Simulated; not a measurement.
# O6K4C2, r2SCAN: a self-consistent calculation at fixed positions

Program: an electronic-structure code (development build), plane waves with its own PAW datasets. The cell is strained, with displaced atoms. It was generated, and needn't be a real material.

## Input

Lengths are in Å, energies in eV and positions fractional. Keys for the starting density, mixing and convergence are left out.

```yaml
crystal:
  lattice:
    - [5.713995, -0.04818, -0.066598]
    - [2.899107, -4.913438, -0.020117]
    - [0.918449, 0.011466, -7.208895]
  atoms:
    - { symbol: O, position: [0.205274, 0.584813, 0.2423] }
    - { symbol: O, position: [0.801159, 0.412674, 0.744531] }
    - { symbol: K, position: [0.321998, 0.348474, 0.770931] }
    - { symbol: K, position: [0.661794, 0.661389, 0.245884] }
    - { symbol: O, position: [0.587307, 0.209579, 0.272976] }
    - { symbol: O, position: [0.224682, 0.201194, 0.213597] }
    - { symbol: O, position: [0.426089, 0.798535, 0.7139] }
    - { symbol: O, position: [0.774555, 0.78603, 0.798201] }
    - { symbol: K, position: [0.006611, 0.004187, 0.496135] }
    - { symbol: K, position: [0.005712, 0.991968, 0.009221] }
    - { symbol: C, position: [0.337102, 0.328524, 0.232373] }
    - { symbol: C, position: [0.65862, 0.678416, 0.732986] }
kpoints:
  mp_grid: { grid: [4, 4, 3], shift: [0.5, 0.0, 0.5] }
magnetization:
  spin_polarized: false
scf:
  occupations: { method: fermi_dirac, width: 0.028 }
  lower_state_search: "off"
hamiltonian:
  pseudopotentials: { kind: paw }
  xc: r2scan
basis:
  ecutwfc: 500
```

## Result

- Free energy: -10090.6195 eV per cell, -840.8850 eV per atom (its zero depends on the PAW datasets)
- Energy extrapolated to zero smearing: -10090.6195 eV per cell
- Valence electrons: 80
- k-points at the start of the run: 24
- Spin: not polarised

Electrons near each atom are the smooth valence density's integral over a sphere (radii in Å: O 0.95, K 1.40, C 1.06). The spheres may overlap, only waves up to 11 Å⁻¹ are summed, and the values aren't ionic charges.

| Atom | Electrons |
|---|---|
| O 1 | 6.04 |
| O 2 | 5.97 |
| K 3 | 7.83 |
| K 4 | 7.83 |
| O 5 | 5.97 |
| O 6 | 6.09 |
| O 7 | 6.18 |
| O 8 | 6.03 |
| K 9 | 7.85 |
| K 10 | 7.86 |
| C 11 | 6.38 |
| C 12 | 6.60 |

Long-wave Fourier components of the smooth valence density, as its integral over the cell times exp(-iG·r), in electrons:

| h k l | d, Å | Re | Im |
|---|---|---|---|
| 0 0 1 | 7.198 | 2.25 | -0.89 |
| 1 1 0 | 4.936 | -0.46 | -1.07 |
| 0 1 0 | 4.889 | 0.07 | 0.38 |
| 1 0 0 | 4.861 | -0.50 | -0.45 |
| 1 1 1 | 4.314 | 6.05 | 0.85 |
| 1 0 1 | 4.276 | -6.85 | -0.88 |
| 0 1 -1 | 4.055 | 7.91 | 0.57 |
| 0 1 1 | 4.034 | -8.84 | -1.17 |
| 1 1 -1 | 3.864 | -12.7 | 4.10 |
| 1 0 -1 | 3.819 | 10.1 | -0.96 |
| 0 0 2 | 3.599 | -32.8 | -1.17 |
| 1 1 2 | 3.086 | 13.7 | -0.94 |
| 1 0 2 | 3.076 | 15.9 | -0.18 |
| 0 1 -2 | 2.906 | 20.1 | 0.60 |

This state isn't known to be the ground state.
